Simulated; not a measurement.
# Os2P4, PBE with spin-orbit coupling: a self-consistent calculation at fixed positions

Program: an electronic-structure code (development build), plane waves with its own PAW datasets. The cell is strained, with displaced atoms. It was generated, and needn't be a real material.

## Input

Lengths are in Å, energies in eV and positions fractional. Keys for the starting density, mixing and convergence are left out.

```yaml
crystal:
  lattice:
    - [5.161665, -0.005763, 0.000202]
    - [-0.006657, 5.959999, 0.001986]
    - [0.000115, 0.000982, 2.946259]
  atoms:
    - { symbol: Os, position: [0.017089, 0.004846, 0.981092] }
    - { symbol: Os, position: [0.49093, 0.503504, 0.480457] }
    - { symbol: P, position: [0.144801, 0.387009, 0.007109] }
    - { symbol: P, position: [0.838674, 0.627328, 0.034461] }
    - { symbol: P, position: [0.670656, 0.118788, 0.493971] }
    - { symbol: P, position: [0.358102, 0.855799, 0.489265] }
kpoints:
  mp_grid: { grid: [4, 3, 6], shift: [0.5, 0.5, 0.0] }
magnetization:
  noncollinear: true
  spin_orbit: true
scf:
  occupations: { method: fermi_dirac }
hamiltonian:
  pseudopotentials: { kind: paw_fr }
  xc: pbe
basis:
  ecutwfc: 420
```

## Result

- Free energy: -25853.0495 eV per cell, -4308.8416 eV per atom (its zero depends on the PAW datasets)
- Energy extrapolated to zero smearing: -25853.0467 eV per cell
- Valence electrons: 52
- k-points at the start of the run: 36
- Spin: spinor wavefunctions, with every site's spin moment under 0.01 μB

Electrons near each atom are the smooth valence density's integral over a sphere (radii in Å: Os 1.40, P 1.39). The spheres may overlap, only waves up to 11 Å⁻¹ are summed, and the values aren't ionic charges.

| Atom | Electrons |
|---|---|
| Os 1 | 15.14 |
| Os 2 | 15.28 |
| P 3 | 5.07 |
| P 4 | 5.00 |
| P 5 | 4.88 |
| P 6 | 5.10 |

Long-wave Fourier components of the smooth valence density, as the integral over the cell of the density times exp(-iG·r), in electrons:

| h k l | d, Å | Re | Im |
|---|---|---|---|
| 0 1 0 | 5.960 | -0.38 | 0.54 |
| 1 0 0 | 5.162 | 0.07 | -1.60 |
| 1 -1 0 | 3.906 | 18.1 | 1.02 |
| 1 1 0 | 3.897 | 18.5 | -1.20 |
| 0 2 0 | 2.980 | 17.8 | -1.06 |
| 0 0 1 | 2.946 | -0.03 | -0.66 |
| 0 1 1 | 2.642 | 12.3 | 1.55 |
| 0 1 -1 | 2.640 | 11.9 | -2.60 |
| 1 -2 0 | 2.583 | -3.42 | -0.93 |
| 2 0 0 | 2.581 | 13.2 | -0.63 |
| 1 2 0 | 2.578 | 3.75 | -1.22 |
| 1 0 1 | 2.559 | 17.8 | 1.32 |
| 1 0 -1 | 2.559 | 17.5 | -2.20 |
| 2 -1 0 | 2.370 | 2.21 | -2.11 |

This state isn't known to be the ground state.
